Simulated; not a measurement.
# O4Cl2Cd2Bi2, PBE: a self-consistent calculation at fixed positions

Program: an electronic-structure code (development build), plane waves with its own PAW datasets. The cell is strained, with displaced atoms. It was generated, and needn't be a real material.

## Input

Lengths are in Å, energies in eV and positions fractional. Keys for the starting density, mixing and convergence are left out.

```yaml
crystal:
  lattice:
    - [7.789229, -0.087575, -0.023361]
    - [-0.047779, 4.184833, -0.022428]
    - [-1.261488, -0.018189, 6.139233]
  atoms:
    - { symbol: O, position: [0.868362, 0.273001, 0.512373] }
    - { symbol: O, position: [0.131785, 0.754444, 0.491014] }
    - { symbol: O, position: [0.417865, 0.236633, 0.558094] }
    - { symbol: O, position: [0.585362, 0.737639, 0.452657] }
    - { symbol: Cl, position: [0.814569, 0.742015, 0.022055] }
    - { symbol: Cl, position: [0.185092, 0.257631, 0.956062] }
    - { symbol: Cd, position: [0.898872, 0.75243, 0.664578] }
    - { symbol: Cd, position: [0.082648, 0.239456, 0.337313] }
    - { symbol: Bi, position: [0.597142, 0.275973, 0.305974] }
    - { symbol: Bi, position: [0.397618, 0.764785, 0.697393] }
kpoints:
  mp_grid: { grid: [3, 4, 3], shift: [0.0, 0.5, 0.0] }
magnetization:
  spin_polarized: false
scf:
  occupations: { method: fermi_dirac }
  lower_state_search: "off"
hamiltonian:
  pseudopotentials: { kind: paw }
  xc: pbe
basis:
  ecutwfc: 420
```

## Result

- Free energy: -45732.3570 eV per cell, -4573.2357 eV per atom (its zero depends on the PAW datasets)
- Energy extrapolated to zero smearing: -45732.3570 eV per cell
- Valence electrons: 108
- k-points at the start of the run: 18
- Spin: not polarised

Electrons near each atom are the smooth valence density's integral over a sphere (radii in Å: O 0.95, Cl 1.28, Cd 1.40, Bi 1.40). The spheres may overlap, only waves up to 11 Å⁻¹ are summed, and the values aren't ionic charges.

| Atom | Electrons |
|---|---|
| O 1 | 5.61 |
| O 2 | 5.59 |
| O 3 | 5.62 |
| O 4 | 5.63 |
| Cl 5 | 6.21 |
| Cl 6 | 6.18 |
| Cd 7 | 18.65 |
| Cd 8 | 18.61 |
| Bi 9 | 12.69 |
| Bi 10 | 12.68 |

Long-wave Fourier components of the smooth valence density, as its integral over the cell times exp(-iG·r), in electrons:

| h k l | d, Å | Re | Im |
|---|---|---|---|
| 1 0 0 | 7.623 | 12.5 | 1.53 |
| 0 0 1 | 6.135 | -37.0 | 1.51 |
| 1 0 -1 | 5.343 | -2.81 | -0.16 |
| 1 0 1 | 4.364 | -3.22 | -1.39 |
| 0 1 0 | 4.184 | -0.48 | 0.18 |
| 2 0 0 | 3.812 | 16.1 | 1.50 |
| 1 -1 0 | 3.706 | 12.4 | -2.07 |
| 1 1 0 | 3.631 | -10.3 | -3.50 |
| 2 0 -1 | 3.583 | 24.0 | 3.17 |
| 0 1 -1 | 3.474 | 36.0 | -1.40 |
| 0 1 1 | 3.439 | -36.3 | 1.85 |
| 1 -1 -1 | 3.306 | -3.67 | 2.05 |
| 1 1 -1 | 3.282 | 4.47 | 5.95 |
| 1 0 -2 | 3.071 | -5.98 | -1.14 |

This state isn't known to be the ground state.
